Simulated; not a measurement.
# C4K2Cu2, PBE: a self-consistent calculation at fixed positions

Program: an electronic-structure code (development build), plane waves with its own PAW datasets. The cell is strained, with displaced atoms. It was generated, and needn't be a real material.

## Input

Lengths are in Å, energies in eV and positions fractional. Keys for the starting density, mixing and convergence are left out.

```yaml
crystal:
  lattice:
    - [4.788575, 0.004017, -0.015024]
    - [0.004017, 4.752257, -0.041739]
    - [-0.02328, -0.064676, 7.233887]
  atoms:
    - { symbol: C, position: [0.12435, 0.499787, 0.503423] }
    - { symbol: C, position: [0.498566, 0.127805, 0.999314] }
    - { symbol: C, position: [0.877339, 0.502305, 0.499494] }
    - { symbol: C, position: [0.501176, 0.876969, 0.999919] }
    - { symbol: K, position: [0.993671, 0.005902, 0.24965] }
    - { symbol: K, position: [0.993663, 0.003941, 0.749273] }
    - { symbol: Cu, position: [0.500198, 0.505099, 0.001706] }
    - { symbol: Cu, position: [0.499961, 0.494414, 0.499369] }
kpoints:
  mp_grid: { grid: [4, 4, 3], shift: [0.5, 0.5, 0.0] }
magnetization:
  spin_polarized: false
scf:
  occupations: { method: gaussian, width: 0.0563 }
  lower_state_search: "off"
hamiltonian:
  pseudopotentials: { kind: paw }
  xc: pbe
basis:
  ecutwfc: 420
```

## Result

- Free energy: -17326.9563 eV per cell, -2165.8695 eV per atom (its zero depends on the PAW datasets)
- Energy extrapolated to zero smearing: -17326.9563 eV per cell
- Valence electrons: 72
- k-points at the start of the run: 24
- Spin: not polarised

Electrons near each atom are the smooth valence density's integral over a sphere (radii in Å: C 1.06, K 1.40, Cu 1.40). The spheres may overlap, only waves up to 11 Å⁻¹ are summed, and the values aren't ionic charges.

| Atom | Electrons |
|---|---|
| C 1 | 4.57 |
| C 2 | 4.56 |
| C 3 | 4.57 |
| C 4 | 4.59 |
| K 5 | 7.85 |
| K 6 | 7.85 |
| Cu 7 | 19.23 |
| Cu 8 | 19.14 |

Long-wave Fourier components of the smooth valence density, as its integral over the cell times exp(-iG·r), in electrons:

| h k l | d, Å | Re | Im |
|---|---|---|---|
| 0 0 1 | 7.233 | -0.02 | -0.18 |
| 1 0 0 | 4.788 | -22.1 | 0.53 |
| 0 1 0 | 4.752 | -22.1 | -0.50 |
| 1 0 -1 | 4.005 | -10.6 | -0.22 |
| 0 1 -1 | 4.004 | 10.5 | 0.79 |
| 1 0 1 | 3.981 | -10.4 | 0.30 |
| 0 1 1 | 3.939 | 10.2 | 1.17 |
| 0 0 2 | 3.616 | 30.9 | -0.37 |
| 1 1 0 | 3.376 | 34.0 | 0.22 |
| 1 -1 0 | 3.370 | 34.1 | 0.67 |
| 1 1 -1 | 3.079 | 0.15 | -0.74 |
| 1 -1 1 | 3.064 | 0.06 | 0.66 |
| 1 -1 -1 | 3.045 | 0.00 | 1.16 |
| 1 1 1 | 3.039 | -0.09 | -1.24 |

This state isn't known to be the ground state.
